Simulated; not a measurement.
# Ge2Au2Dy, a composed functional: a self-consistent calculation at fixed positions

Program: an electronic-structure code (development build), plane waves with its own PAW datasets. The cell is a crystal's, with a point defect. It was generated, and needn't be a real material.

## Input

Lengths are in Å, energies in eV and positions fractional. Keys for the starting density, mixing and convergence are left out.

```yaml
crystal:
  lattice:
    - [4.36905, -0.009263, -0.002792]
    - [-2.192547, 3.788186, 0.020702]
    - [-0.004612, 0.036828, 7.215133]
  atoms:
    - { symbol: Ge, position: [0.336631, 0.669944, 0.493003] }
    - { symbol: Ge, position: [0.643051, 0.302608, 0.978199] }
    - { symbol: Au, position: [0.326155, 0.6483, 0.048929] }
    - { symbol: Au, position: [0.670425, 0.320961, 0.558688] }
    - { symbol: Dy, position: [0.990544, 0.964591, 0.014611] }
kpoints:
  mp_grid: { grid: [5, 5, 3], shift: [0.5, 0.0, 0.0] }
magnetization:
  spin_polarized: false
scf:
  occupations: { method: fermi_dirac }
  lower_state_search: "off"
hamiltonian:
  pseudopotentials: { kind: paw }
  xc: { exchange: { b88: 0.18, rpw86: 0.82 }, correlation: pbe }
basis:
  ecutwfc: 420
```

## Result

- Free energy: -45747.5180 eV per cell, -9149.5036 eV per atom (its zero depends on the PAW datasets)
- Energy extrapolated to zero smearing: -45747.1832 eV per cell
- Valence electrons: 86
- k-points at the start of the run: 38
- Spin: not polarised

Electrons near each atom are the smooth valence density's integral over a sphere (radii in Å: Ge 1.40, Au 1.40, Dy 1.40). The spheres may overlap, only waves up to 11 Å⁻¹ are summed, and the values aren't ionic charges.

| Atom | Electrons |
|---|---|
| Ge 1 | 12.76 |
| Ge 2 | 13.47 |
| Au 3 | 18.36 |
| Au 4 | 17.84 |
| Dy 5 | 18.63 |

Long-wave Fourier components of the smooth valence density, as its integral over the cell times exp(-iG·r), in electrons:

| h k l | d, Å | Re | Im |
|---|---|---|---|
| 0 0 1 | 7.215 | 18.3 | 0.54 |
| 1 -1 0 | 3.791 | -11.1 | -1.00 |
| 0 1 0 | 3.783 | -8.79 | 0.96 |
| 1 0 0 | 3.777 | -10.9 | 0.02 |
| 0 0 2 | 3.607 | 55.9 | -15.6 |
| 0 1 1 | 3.365 | 22.0 | 3.92 |
| 1 -1 -1 | 3.364 | 6.07 | 3.79 |
| 1 0 1 | 3.352 | 3.70 | -6.12 |
| 1 -1 1 | 3.347 | 23.2 | -1.73 |
| 1 0 -1 | 3.341 | 21.4 | -1.52 |
| 0 1 -1 | 3.337 | 3.46 | 6.09 |
| 0 1 2 | 2.624 | -3.54 | 5.23 |
| 1 -1 -2 | 2.621 | -6.62 | -2.90 |
| 1 0 2 | 2.614 | -6.31 | 1.04 |

This state isn't known to be the ground state.
